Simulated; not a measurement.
# Bi4O6, r2SCAN: a self-consistent calculation at fixed positions

Program: an electronic-structure code (development build), plane waves with its own PAW datasets. The cell is strained, with displaced atoms. It was generated, and needn't be a real material.

## Input

Lengths are in Å, energies in eV and positions fractional. Keys for the starting density, mixing and convergence are left out.

```yaml
crystal:
  lattice:
    - [5.661573, 0.214774, 0.028209]
    - [0.214774, 5.404375, -0.089944]
    - [0.028209, -0.089944, 5.302185]
  atoms:
    - { symbol: Bi, position: [0.491962, 0.501202, 0.498807] }
    - { symbol: Bi, position: [0.503171, 0.975724, 0.000422] }
    - { symbol: Bi, position: [0.997406, 0.002057, 0.502676] }
    - { symbol: Bi, position: [0.998411, 0.504592, 0.019195] }
    - { symbol: O, position: [0.245295, 0.76255, 0.765335] }
    - { symbol: O, position: [0.250196, 0.75392, 0.243707] }
    - { symbol: O, position: [0.740528, 0.259331, 0.758323] }
    - { symbol: O, position: [0.239506, 0.247644, 0.769421] }
    - { symbol: O, position: [0.752725, 0.248233, 0.251357] }
    - { symbol: O, position: [0.749481, 0.740708, 0.241963] }
kpoints:
  mp_grid: { grid: [3, 4, 4], shift: [0.0, 0.5, 0.0] }
magnetization:
  spin_polarized: false
scf:
  occupations: { method: fermi_dirac }
  lower_state_search: "off"
hamiltonian:
  pseudopotentials: { kind: paw }
  xc: r2scan
basis:
  ecutwfc: 500
```

## Result

- Free energy: -53047.9192 eV per cell, -5304.7919 eV per atom (its zero depends on the PAW datasets)
- Energy extrapolated to zero smearing: -53047.8498 eV per cell
- Valence electrons: 96
- k-points at the start of the run: 24
- Spin: not polarised

Electrons near each atom are the smooth valence density's integral over a sphere (radii in Å: Bi 1.40, O 0.95). The spheres may overlap, only waves up to 11 Å⁻¹ are summed, and the values aren't ionic charges.

| Atom | Electrons |
|---|---|
| Bi 1 | 12.63 |
| Bi 2 | 12.65 |
| Bi 3 | 12.64 |
| Bi 4 | 12.70 |
| O 5 | 5.67 |
| O 6 | 5.69 |
| O 7 | 5.63 |
| O 8 | 5.63 |
| O 9 | 5.65 |
| O 10 | 5.71 |

Long-wave Fourier components of the smooth valence density, as the integral over the cell of the density times exp(-iG·r), in electrons:

| h k l | d, Å | Re | Im |
|---|---|---|---|
| 1 0 0 | 5.648 | 0.28 | -0.04 |
| 0 1 0 | 5.390 | -0.06 | 1.98 |
| 0 0 1 | 5.300 | 1.91 | -1.33 |
| 1 1 0 | 4.060 | 10.7 | -1.80 |
| 1 0 1 | 3.889 | 10.4 | -1.01 |
| 0 1 -1 | 3.845 | -10.4 | 0.21 |
| 1 0 -1 | 3.841 | -10.4 | 0.58 |
| 1 -1 0 | 3.756 | -10.1 | 0.97 |
| 0 1 1 | 3.716 | 10.2 | 3.47 |
| 1 1 -1 | 3.250 | -34.0 | -2.55 |
| 1 1 1 | 3.197 | -33.1 | -0.33 |
| 1 -1 1 | 3.112 | -31.9 | 1.44 |
| 1 -1 -1 | 3.019 | -32.0 | -0.76 |
| 2 0 0 | 2.824 | 3.24 | -0.39 |

This state isn't known to be the ground state.
